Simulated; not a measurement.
# IrP, B3LYP5: a self-consistent calculation at fixed positions

Program: an electronic-structure code (development build), plane waves with its own PAW datasets. The cell is a known structure type with other elements put in, at an estimated volume. It was generated, and needn't be a real material.

## Input

Lengths are in Å, energies in eV and positions fractional. Keys for the starting density, mixing and convergence are left out.

```yaml
crystal:
  lattice:
    - [0.0, 2.68240828, 2.68240828]
    - [2.68240828, 0.0, 2.68240828]
    - [2.68240828, 2.68240828, 0.0]
  atoms:
    - { symbol: Ir, position: [0.0, 0.0, 0.0], spin: 0.7 }
    - { symbol: P, position: [0.25, 0.25, 0.25] }
  symmetry: { detect: false, time_reversal: true }
kpoints:
  mp_grid: { grid: [6, 6, 6], shift: [0, 0, 0] }
magnetization:
  spin_polarized: true
scf:
  occupations: { method: fermi_dirac, width: 0.0304 }
hamiltonian:
  pseudopotentials: { kind: paw }
  xc: b3lyp5
basis:
  ecutwfc: 420
```

## Result

- Free energy: -12699.1138 eV per cell, -6349.5569 eV per atom (its zero depends on the PAW datasets)
- Energy extrapolated to zero smearing: -12699.1138 eV per cell
- Valence electrons: 22
- k-points at the start of the run: 112
- Spin: collinear
- Total spin moment of the cell: about 0.0 μB

Electrons near each atom are the smooth valence density's integral over a sphere (radii in Å: Ir 1.40, P 1.39). The spheres may overlap, only waves up to 11 Å⁻¹ are summed, and the values aren't ionic charges. The spin moments are the program's own, from other spheres that don't overlap.

| Atom | Electrons | Spin moment, μB |
|---|---|---|
| Ir 1 | 16.19 | -0.01 |
| P 2 | 5.10 | 0.00 |

Long-wave Fourier components of the smooth valence density, as its integral over the cell times exp(-iG·r), in electrons:

| h k l | d, Å | Re | Im |
|---|---|---|---|
| 0 0 1 | 3.097 | 10.2 | -1.85 |
| 0 1 0 | 3.097 | 10.2 | -1.85 |
| 1 0 0 | 3.097 | 10.2 | -1.85 |
| 1 1 1 | 3.097 | 10.2 | 1.85 |
| 0 1 1 | 2.682 | 7.53 | 0.00 |
| 1 0 1 | 2.682 | 7.53 | 0.00 |
| 1 1 0 | 2.682 | 7.53 | 0.00 |
| 0 1 -1 | 1.897 | 5.33 | 0.00 |
| 1 0 -1 | 1.897 | 5.33 | 0.00 |
| 1 1 2 | 1.897 | 5.32 | 0.00 |
| 1 2 1 | 1.897 | 5.32 | 0.00 |
| 1 -1 0 | 1.897 | 5.33 | 0.00 |
| 2 1 1 | 1.897 | 5.32 | 0.00 |
| 0 1 2 | 1.618 | 3.52 | -0.17 |

This state isn't known to be the ground state.
